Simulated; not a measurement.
# Co3Nb3Sn3, r2SCAN: a self-consistent calculation at fixed positions

Program: an electronic-structure code (development build), plane waves with its own PAW datasets. The cell is a slab in vacuum. It was generated, and needn't be a real material.

## Input

Lengths are in Å, energies in eV and positions fractional. Keys for the starting density, mixing and convergence are left out.

```yaml
crystal:
  lattice:
    - [4.127114, 0.0, 0.0]
    - [2.025777, -3.686285, 0.0]
    - [0.0, 0.0, 25.44031873]
  atoms:
    - { symbol: Co, position: [0.718316, 0.810581, 0.40516619], spin: 3.0 }
    - { symbol: Co, position: [0.109881, 0.140135, 0.52998764], spin: 3.0 }
    - { symbol: Co, position: [0.408776, 0.503528, 0.66588469], spin: 3.0 }
    - { symbol: Nb, position: [0.042806, 0.071152, 0.33411531], spin: 1.0 }
    - { symbol: Nb, position: [0.411913, 0.425983, 0.48197434], spin: 1.0 }
    - { symbol: Nb, position: [0.769441, 0.804019, 0.60366909], spin: 1.0 }
    - { symbol: Sn, position: [0.430358, 0.474296, 0.36937298], spin: 0.0 }
    - { symbol: Sn, position: [0.717748, 0.810857, 0.51165248], spin: 0.0 }
    - { symbol: Sn, position: [0.069323, 0.167905, 0.63788427], spin: 0.0 }
kpoints:
  mp_grid: { grid: [5, 5, 1], shift: [0.5, 0.0, 0.0] }
magnetization:
  spin_polarized: true
scf:
  occupations: { method: fermi_dirac }
hamiltonian:
  pseudopotentials: { kind: paw }
  xc: r2scan
efield:
  axis: 3
  dipole_correction: true
  amplitude: 0.034
basis:
  ecutwfc: 500
```

## Result

- Free energy: -47189.6015 eV per cell, -5243.2891 eV per atom (its zero depends on the PAW datasets)
- Energy extrapolated to zero smearing: -47189.4818 eV per cell
- Valence electrons: 132
- k-points at the start of the run: 13
- Spin: collinear
- Total spin moment of the cell: about 5.1 μB

Electrons near each atom are the smooth valence density's integral over a sphere (radii in Å: Co 1.39, Nb 1.40, Sn 1.40). The spheres may overlap, only waves up to 11 Å⁻¹ are summed, and the values aren't ionic charges. The spin moments are the program's own, from other spheres that don't overlap.

| Atom | Electrons | Spin moment, μB |
|---|---|---|
| Co 1 | 16.59 | 1.64 |
| Co 2 | 17.16 | -0.65 |
| Co 3 | 16.47 | 1.85 |
| Nb 4 | 11.44 | 1.12 |
| Nb 5 | 11.58 | 0.01 |
| Nb 6 | 11.70 | 0.21 |
| Sn 7 | 12.95 | -0.01 |
| Sn 8 | 13.34 | 0.00 |
| Sn 9 | 12.91 | 0.00 |

Long-wave Fourier components of the smooth valence density, as its integral over the cell times exp(-iG·r), in electrons:

| h k l | d, Å | Re | Im |
|---|---|---|---|
| 0 0 1 | 25.440 | -101 | 4.96 |
| 0 0 2 | 12.720 | 33.1 | -5.36 |
| 0 0 3 | 8.480 | 19.6 | 1.29 |
| 0 0 4 | 6.360 | -25.4 | 1.89 |
| 0 0 5 | 5.088 | -4.28 | 1.76 |
| 0 0 6 | 4.240 | 33.7 | -12.4 |
| 0 1 0 | 3.686 | 1.91 | 2.07 |
| 0 1 1 | 3.648 | 0.48 | -9.49 |
| 0 1 -1 | 3.648 | -10.1 | 2.77 |
| 0 0 7 | 3.634 | -38.5 | 23.4 |
| 1 0 0 | 3.617 | -3.56 | 0.28 |
| 1 1 0 | 3.586 | 0.44 | -1.26 |
| 1 0 1 | 3.581 | 9.61 | -2.78 |
| 1 0 -1 | 3.581 | -5.88 | -4.75 |

This state isn't known to be the ground state.
